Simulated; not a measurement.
# Cu2Cd2F6, r2SCAN: a self-consistent calculation at fixed positions

Program: an electronic-structure code (development build), plane waves with its own PAW datasets. The cell is a known structure type with other elements put in, at an estimated volume. It was generated, and needn't be a real material.

## Input

Lengths are in Å, energies in eV and positions fractional. Keys for the starting density, mixing and convergence are left out.

```yaml
crystal:
  lattice:
    - [3.93118339, 3.93118339, 0.0]
    - [0.0, 3.93118339, 3.93118339]
    - [3.93118339, 0.0, 3.93118339]
  atoms:
    - { symbol: Cu, position: [0.25, 0.25, 0.25], spin: 1.0 }
    - { symbol: Cu, position: [0.75, 0.75, 0.75], spin: 1.0 }
    - { symbol: Cd, position: [0.0, 0.0, 0.0] }
    - { symbol: Cd, position: [0.5, 0.5, 0.5] }
    - { symbol: F, position: [0.0, 0.5, 0.5] }
    - { symbol: F, position: [0.5, 0.0, 0.0] }
    - { symbol: F, position: [0.0, 0.5, 0.0] }
    - { symbol: F, position: [0.5, 0.0, 0.5] }
    - { symbol: F, position: [0.0, 0.0, 0.5] }
    - { symbol: F, position: [0.5, 0.5, 0.0] }
kpoints:
  mp_grid: { grid: [4, 4, 4], shift: [0.0, 0.0, 0.0] }
magnetization:
  spin_polarized: true
scf:
  occupations: { method: methfessel_paxton, width: 0.1474 }
hamiltonian:
  pseudopotentials: { kind: paw }
  xc: r2scan
basis:
  ecutwfc: 500
```

## Result

- Free energy: -34655.9896 eV per cell, -3465.5990 eV per atom (its zero depends on the PAW datasets)
- Energy extrapolated to zero smearing: -34655.9912 eV per cell
- Valence electrons: 120
- k-points at the start of the run: 8
- Spin: collinear
- Total spin moment of the cell: about 1.8 μB

Electrons near each atom are the smooth valence density's integral over a sphere (radii in Å: Cu 1.40, Cd 1.40, F 0.96). The spheres may overlap, only waves up to 11 Å⁻¹ are summed, and the values aren't ionic charges. The spin moments are the program's own, from other spheres that don't overlap.

| Atom | Electrons | Spin moment, μB |
|---|---|---|
| Cu 1 | 19.19 | 0.57 |
| Cu 2 | 19.19 | 0.57 |
| Cd 3 | 18.33 | 0.06 |
| Cd 4 | 18.33 | 0.06 |
| F 5 | 6.75 | 0.07 |
| F 6 | 6.75 | 0.07 |
| F 7 | 6.75 | 0.07 |
| F 8 | 6.75 | 0.07 |
| F 9 | 6.75 | 0.07 |
| F 10 | 6.75 | 0.07 |

Long-wave Fourier components of the smooth valence density, as its integral over the cell times exp(-iG·r), in electrons:

| h k l | d, Å | Re | Im |
|---|---|---|---|
| 0 1 1 | 3.931 | -13.2 | 0.00 |
| 1 0 1 | 3.931 | -13.2 | 0.00 |
| 1 1 0 | 3.931 | -13.2 | 0.00 |
| 0 1 -1 | 2.780 | 43.0 | 0.00 |
| 1 0 -1 | 2.780 | 43.0 | 0.00 |
| 1 1 2 | 2.780 | 43.0 | 0.00 |
| 1 2 1 | 2.780 | 43.0 | 0.00 |
| 1 -1 0 | 2.780 | 43.0 | 0.00 |
| 2 1 1 | 2.780 | 43.0 | 0.00 |
| 0 0 2 | 2.270 | 23.6 | 0.00 |
| 0 2 0 | 2.270 | 23.6 | 0.00 |
| 2 0 0 | 2.270 | 23.6 | 0.00 |
| 2 2 2 | 2.270 | 23.6 | 0.00 |
| 0 2 2 | 1.966 | 64.5 | 0.00 |

This state isn't known to be the ground state.
